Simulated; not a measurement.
# YBaFe2O5, a composed functional: a self-consistent calculation at fixed positions

Program: an electronic-structure code (development build), plane waves with its own PAW datasets. The cell is disordered. It was generated, and needn't be a real material.

## Input

Lengths are in Å, energies in eV and positions fractional. Keys for the starting density, mixing and convergence are left out.

```yaml
crystal:
  lattice:
    - [5.021526, -0.515358, 0.046869]
    - [0.061032, 4.587279, -0.8063]
    - [0.586921, 0.8445, 5.327736]
  atoms:
    - { symbol: "Y", position: [0.016505, 0.141163, 0.569917] }
    - { symbol: Ba, position: [0.58354, 0.967619, 0.16958] }
    - { symbol: Fe, position: [0.043279, 0.63678, 0.270011] }
    - { symbol: Fe, position: [0.311914, 0.499568, 0.884205] }
    - { symbol: O, position: [0.176031, 0.070396, 0.961134] }
    - { symbol: O, position: [0.315286, 0.756221, 0.571839] }
    - { symbol: O, position: [0.482185, 0.04831, 0.706908] }
    - { symbol: O, position: [0.504698, 0.371219, 0.509093] }
    - { symbol: O, position: [0.982961, 0.772548, 0.895559] }
kpoints:
  mp_grid: { grid: [4, 4, 4], shift: [0.0, 0.5, 0.5] }
magnetization:
  spin_polarized: false
scf:
  occupations: { method: fermi_dirac }
  lower_state_search: "off"
hamiltonian:
  pseudopotentials: { kind: paw }
  xc: { exchange: { slater: 0.78, rpw86: 0.22 }, correlation: pbe }
basis:
  ecutwfc: 420
```

## Result

- Free energy: -21109.3713 eV per cell, -2345.4857 eV per atom (its zero depends on the PAW datasets)
- Energy extrapolated to zero smearing: -21109.1385 eV per cell
- Valence electrons: 83
- k-points at the start of the run: 32
- Spin: not polarised

Electrons near each atom are the smooth valence density's integral over a sphere (radii in Å: Y 1.40, Ba 1.40, Fe 1.40, O 0.95). The spheres may overlap, only waves up to 11 Å⁻¹ are summed, and the values aren't ionic charges.

| Atom | Electrons |
|---|---|
| Y 1 | 8.89 |
| Ba 2 | 7.51 |
| Fe 3 | 15.45 |
| Fe 4 | 15.57 |
| O 5 | 5.51 |
| O 6 | 5.47 |
| O 7 | 5.42 |
| O 8 | 5.38 |
| O 9 | 5.47 |

Long-wave Fourier components of the smooth valence density, as the integral over the cell of the density times exp(-iG·r), in electrons:

| h k l | d, Å | Re | Im |
|---|---|---|---|
| 0 0 1 | 5.398 | 2.42 | 5.29 |
| 1 0 0 | 5.003 | 5.36 | -23.8 |
| 0 1 0 | 4.639 | -4.78 | 8.51 |
| 1 0 1 | 3.867 | 10.9 | -17.6 |
| 1 -1 0 | 3.562 | -5.19 | 0.70 |
| 0 1 -1 | 3.530 | -12.2 | 1.51 |
| 0 1 1 | 3.508 | 6.25 | 8.16 |
| 1 0 -1 | 3.499 | -8.36 | 4.88 |
| 1 1 0 | 3.262 | 1.82 | 20.4 |
| 1 -1 1 | 3.083 | -2.70 | 15.4 |
| 1 -1 -1 | 2.874 | 14.1 | -8.95 |
| 1 1 1 | 2.870 | -1.30 | 17.3 |
| 1 1 -1 | 2.720 | -8.87 | -0.56 |
| 0 0 2 | 2.699 | -0.09 | 7.48 |

This state isn't known to be the ground state. Spin polarisation was switched off, and a magnetic state may lie much lower.
